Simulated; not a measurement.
# Ta2O7SrLi2, a composed functional: a self-consistent calculation at fixed positions

Program: an electronic-structure code (development build), plane waves with its own PAW datasets. The cell is disordered. It was generated, and needn't be a real material.

## Input

Lengths are in Å, energies in eV and positions fractional. Keys for the starting density, mixing and convergence are left out.

```yaml
crystal:
  lattice:
    - [5.159372, -0.217754, -0.271604]
    - [-0.539489, 5.147694, -0.095167]
    - [-0.260951, 0.057556, 5.411225]
  atoms:
    - { symbol: Ta, position: [0.526042, 0.145906, 0.090485] }
    - { symbol: Ta, position: [0.146823, 0.050915, 0.646685] }
    - { symbol: O, position: [0.569727, 0.172407, 0.520014] }
    - { symbol: O, position: [0.86949, 0.963088, 0.954174] }
    - { symbol: O, position: [0.408767, 0.742275, 0.879078] }
    - { symbol: O, position: [0.137856, 0.495371, 0.641648] }
    - { symbol: O, position: [0.429341, 0.425155, 0.597546] }
    - { symbol: O, position: [0.617829, 0.949887, 0.733985] }
    - { symbol: Sr, position: [0.070528, 0.463906, 0.087522] }
    - { symbol: O, position: [0.865936, 0.316272, 0.462981] }
    - { symbol: Li, position: [0.79203, 0.627966, 0.664518] }
    - { symbol: Li, position: [0.442497, 0.769439, 0.412137] }
kpoints:
  mp_grid: { grid: [4, 4, 4], shift: [0.0, 0.0, 0.5] }
magnetization:
  spin_polarized: false
scf:
  occupations: { method: fermi_dirac }
  lower_state_search: "off"
hamiltonian:
  pseudopotentials: { kind: paw }
  xc: { exchange: slater, correlation: pbe }
basis:
  ecutwfc: 420
```

## Result

- Free energy: -26808.1492 eV per cell, -2234.0124 eV per atom (its zero depends on the PAW datasets)
- Energy extrapolated to zero smearing: -26808.0212 eV per cell
- Valence electrons: 84
- k-points at the start of the run: 32
- Spin: not polarised

Electrons near each atom are the smooth valence density's integral over a sphere (radii in Å: Ta 1.40, O 0.95, Sr 1.40, Li 1.40). The spheres may overlap, only waves up to 11 Å⁻¹ are summed, and the values aren't ionic charges.

| Atom | Electrons |
|---|---|
| Ta 1 | 11.01 |
| Ta 2 | 11.02 |
| O 3 | 5.61 |
| O 4 | 5.50 |
| O 5 | 5.49 |
| O 6 | 5.54 |
| O 7 | 5.55 |
| O 8 | 5.58 |
| Sr 9 | 8.23 |
| O 10 | 5.54 |
| Li 11 | 3.52 |
| Li 12 | 3.32 |

Long-wave Fourier components of the smooth valence density, as its integral over the cell times exp(-iG·r), in electrons:

| h k l | d, Å | Re | Im |
|---|---|---|---|
| 0 0 1 | 5.389 | -4.19 | 16.8 |
| 0 1 0 | 5.121 | 7.20 | -12.5 |
| 1 0 0 | 5.090 | -6.19 | -3.60 |
| 1 -1 0 | 3.906 | -11.3 | 6.87 |
| 1 0 -1 | 3.905 | -5.39 | 1.94 |
| 0 1 -1 | 3.746 | 11.9 | 2.24 |
| 0 1 1 | 3.680 | -1.02 | 12.2 |
| 1 0 1 | 3.525 | 4.16 | 1.76 |
| 1 1 0 | 3.372 | -5.27 | 7.13 |
| 1 -1 -1 | 3.265 | 1.87 | -4.70 |
| 1 -1 1 | 3.069 | -7.00 | 12.8 |
| 1 1 -1 | 2.967 | -6.55 | 5.62 |
| 1 1 1 | 2.762 | -2.62 | 7.24 |
| 0 0 2 | 2.695 | 10.4 | -15.5 |

This state isn't known to be the ground state.
